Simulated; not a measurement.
# Sn3NiSr, PBE0: a self-consistent calculation at fixed positions

Program: an electronic-structure code (development build), plane waves with its own PAW datasets. The cell is strained, with displaced atoms. It was generated, and needn't be a real material.

## Input

Lengths are in Å, energies in eV and positions fractional. Keys for the starting density, mixing and convergence are left out.

```yaml
crystal:
  lattice:
    - [-0.007263, 4.675223, -0.000412]
    - [4.686459, -0.007263, -0.000394]
    - [2.34005, 2.334452, -5.373708]
  atoms:
    - { symbol: Sn, position: [0.796511, 0.332105, 0.44865] }
    - { symbol: Sn, position: [0.292179, 0.803312, 0.490916] }
    - { symbol: Sn, position: [0.458537, 0.460331, 0.13629] }
    - { symbol: Ni, position: [0.626746, 0.628744, 0.697944], spin: 2.0 }
    - { symbol: Sr, position: [0.984408, 0.019768, 0.998074] }
kpoints:
  mp_grid: { grid: [3, 3, 2], shift: [0, 0, 0] }
magnetization:
  spin_polarized: true
scf:
  occupations: { method: fermi_dirac, width: 0.0676 }
hamiltonian:
  pseudopotentials: { kind: paw }
  xc: pbe0
basis:
  ecutwfc: 420
```

## Result

The hybrid ran on the mesh above. Its free energy and density were then corrected to a 4×4×4 mesh, by adding the change that a PBE run showed between the two meshes.

- Free energy: -27468.6655 eV per cell, -5493.7331 eV per atom (its zero depends on the PAW datasets)
- Valence electrons: 70
- k-points at the start of the run: 10
- Spin: collinear, with every site's spin moment under 0.01 μB

Electrons near each atom are the smooth valence density's integral over a sphere (radii in Å: Sn 1.40, Ni 1.38, Sr 1.40). The spheres may overlap, only waves up to 11 Å⁻¹ are summed, and the values aren't ionic charges.

| Atom | Electrons |
|---|---|
| Sn 1 | 12.35 |
| Sn 2 | 12.32 |
| Sn 3 | 12.44 |
| Ni 4 | 17.91 |
| Sr 5 | 8.06 |

Long-wave Fourier components of the smooth valence density, as the integral over the cell of the density times exp(-iG·r), in electrons:

| h k l | d, Å | Re | Im |
|---|---|---|---|
| 0 0 1 | 5.373 | -12.7 | 2.67 |
| 0 1 1 | 4.296 | -10.3 | -8.48 |
| 0 1 0 | 4.295 | -16.3 | 8.76 |
| 1 0 1 | 4.287 | -6.87 | -7.66 |
| 1 0 0 | 4.287 | -14.4 | 9.08 |
| 1 -1 0 | 3.315 | 10.7 | -1.17 |
| 1 1 1 | 3.305 | 11.7 | 9.79 |
| 0 1 2 | 2.846 | 19.3 | 5.14 |
| 0 1 -1 | 2.846 | 15.7 | -3.86 |
| 1 0 2 | 2.844 | 12.7 | 5.98 |
| 1 0 -1 | 2.843 | 10.9 | 0.19 |
| 1 -1 1 | 2.821 | 19.0 | 12.7 |
| 1 -1 -1 | 2.821 | 20.4 | -6.53 |
| 1 1 2 | 2.815 | 13.6 | -1.25 |

This state isn't known to be the ground state.
